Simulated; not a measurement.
# As12Co3, r2SCAN: a self-consistent calculation at fixed positions

Program: an electronic-structure code (development build), plane waves with its own PAW datasets. The cell is a known structure type with other elements put in, at an estimated volume. It was generated, and needn't be a real material.

## Input

Lengths are in Å, energies in eV and positions fractional. Keys for the starting density, mixing and convergence are left out.

```yaml
crystal:
  lattice:
    - [7.918563, 0.0, 0.0]
    - [-2.706413, 7.021129, 0.0]
    - [-0.03032, -0.979252, 4.865793]
  atoms:
    - { symbol: As, position: [0.1249, 0.2961, 0.7952] }
    - { symbol: As, position: [0.8751, 0.7039, 0.2048] }
    - { symbol: As, position: [0.7685, 0.8321, 0.6086] }
    - { symbol: As, position: [0.2315, 0.1679, 0.3914] }
    - { symbol: Co, position: [0.3286, 0.62065, 0.05828] }
    - { symbol: Co, position: [0.6714, 0.37935, 0.94172] }
    - { symbol: As, position: [0.5489, 0.5729, 0.7271] }
    - { symbol: As, position: [0.4511, 0.4271, 0.2729] }
    - { symbol: Co, position: [0.0, 0.0, 0.0] }
    - { symbol: As, position: [0.563, 0.9144, 0.3405] }
    - { symbol: As, position: [0.437, 0.0856, 0.6595] }
    - { symbol: As, position: [0.099, 0.6317, 0.4021] }
    - { symbol: As, position: [0.901, 0.3683, 0.5979] }
    - { symbol: As, position: [0.2148, 0.8378, 0.822] }
    - { symbol: As, position: [0.7852, 0.1622, 0.178] }
kpoints:
  mp_grid: { grid: [3, 3, 4], shift: [0.5, 0.5, 0.0] }
magnetization:
  spin_polarized: false
scf:
  occupations: { method: fermi_dirac }
  lower_state_search: "off"
hamiltonian:
  pseudopotentials: { kind: paw }
  xc: r2scan
basis:
  ecutwfc: 500
```

## Result

- Free energy: -73768.7443 eV per cell, -4917.9163 eV per atom (its zero depends on the PAW datasets)
- Energy extrapolated to zero smearing: -73768.6153 eV per cell
- Valence electrons: 231
- k-points at the start of the run: 19
- Spin: not polarised

Electrons near each atom are the smooth valence density's integral over a sphere (radii in Å: As 1.40, Co 1.39). The spheres may overlap, only waves up to 11 Å⁻¹ are summed, and the values aren't ionic charges.

| Atom | Electrons |
|---|---|
| As 1 | 14.31 |
| As 2 | 14.31 |
| As 3 | 14.39 |
| As 4 | 14.39 |
| Co 5 | 16.75 |
| Co 6 | 16.75 |
| As 7 | 14.41 |
| As 8 | 14.41 |
| Co 9 | 16.74 |
| As 10 | 14.36 |
| As 11 | 14.36 |
| As 12 | 14.39 |
| As 13 | 14.39 |
| As 14 | 14.29 |
| As 15 | 14.29 |

Long-wave Fourier components of the smooth valence density, as its integral over the cell times exp(-iG·r), in electrons:

| h k l | d, Å | Re | Im |
|---|---|---|---|
| 1 0 0 | 7.366 | 0.29 | 0.00 |
| 0 1 0 | 6.883 | -6.82 | 0.00 |
| 1 -1 0 | 6.316 | 10.2 | 0.00 |
| 0 0 1 | 4.866 | 4.03 | 0.00 |
| 0 1 -1 | 4.404 | -13.3 | 0.00 |
| 1 1 0 | 4.303 | 15.2 | 0.00 |
| 1 0 -1 | 4.214 | 0.16 | 0.00 |
| 1 -1 1 | 4.087 | 18.0 | 0.00 |
| 1 0 1 | 3.922 | 11.1 | 0.00 |
| 2 -1 0 | 3.896 | -0.41 | 0.00 |
| 2 0 0 | 3.683 | -2.19 | 0.00 |
| 1 -2 0 | 3.678 | 2.23 | 0.00 |
| 1 -1 -1 | 3.658 | 0.52 | 0.00 |
| 0 1 1 | 3.648 | 2.08 | 0.00 |

This state isn't known to be the ground state.
